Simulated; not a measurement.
# BrO4Bi2Cl, HSE06: a self-consistent calculation at fixed positions

Program: an electronic-structure code (development build), plane waves with its own PAW datasets. The cell is a known structure type with other elements put in, at an estimated volume. It was generated, and needn't be a real material.

## Input

Lengths are in Å, energies in eV and positions fractional. Keys for the starting density, mixing and convergence are left out.

```yaml
crystal:
  lattice:
    - [3.916844, 0.0, 0.0]
    - [0.0, 3.916844, 0.0]
    - [0.0, 0.0, 9.051577]
  atoms:
    - { symbol: Br, position: [0.0, 0.0, 0.0] }
    - { symbol: O, position: [0.5, 0.0, 0.848] }
    - { symbol: O, position: [0.0, 0.5, 0.848] }
    - { symbol: O, position: [0.5, 0.0, 0.152] }
    - { symbol: O, position: [0.0, 0.5, 0.152] }
    - { symbol: Bi, position: [0.5, 0.5, 0.7196] }
    - { symbol: Bi, position: [0.5, 0.5, 0.2804] }
    - { symbol: Cl, position: [0.0, 0.0, 0.5] }
kpoints:
  mp_grid: { grid: [3, 3, 1], shift: [0, 0, 0] }
magnetization:
  spin_polarized: false
scf:
  occupations: { method: fermi_dirac, width: 0.1144 }
hamiltonian:
  pseudopotentials: { kind: paw }
  xc: hse06
basis:
  ecutwfc: 420
```

## Result

The hybrid ran on the mesh above. Its free energy and density were then corrected to a 5×5×2 mesh, by adding the change that a PBE run showed between the two meshes.

- Free energy: -30924.9242 eV per cell, -3865.6155 eV per atom (its zero depends on the PAW datasets)
- Valence electrons: 68
- k-points at the start of the run: 3
- Spin: not polarised

Electrons near each atom are the smooth valence density's integral over a sphere (radii in Å: Br 1.40, O 0.95, Bi 1.40, Cl 1.28). The spheres may overlap, only waves up to 11 Å⁻¹ are summed, and the values aren't ionic charges.

| Atom | Electrons |
|---|---|
| Br 1 | 5.65 |
| O 2 | 5.55 |
| O 3 | 5.55 |
| O 4 | 5.55 |
| O 5 | 5.55 |
| Bi 6 | 12.61 |
| Bi 7 | 12.61 |
| Cl 8 | 6.20 |

Long-wave Fourier components of the smooth valence density, as its integral over the cell times exp(-iG·r), in electrons:

| h k l | d, Å | Re | Im |
|---|---|---|---|
| 0 0 1 | 9.052 | 8.04 | 0.00 |
| 0 0 2 | 4.526 | -17.3 | 0.00 |
| 0 1 0 | 3.917 | -10.9 | 0.00 |
| 1 0 0 | 3.917 | -10.9 | 0.00 |
| 0 1 1 | 3.595 | 2.68 | 0.00 |
| 0 1 -1 | 3.595 | 2.68 | 0.00 |
| 1 0 1 | 3.595 | 2.68 | 0.00 |
| 1 0 -1 | 3.595 | 2.68 | 0.00 |
| 0 0 3 | 3.017 | -9.43 | 0.00 |
| 0 1 2 | 2.962 | 20.3 | 0.00 |
| 0 1 -2 | 2.962 | 20.3 | 0.00 |
| 1 0 2 | 2.962 | 20.3 | 0.00 |
| 1 0 -2 | 2.962 | 20.3 | 0.00 |
| 1 1 0 | 2.770 | 2.74 | 0.00 |

This state isn't known to be the ground state.
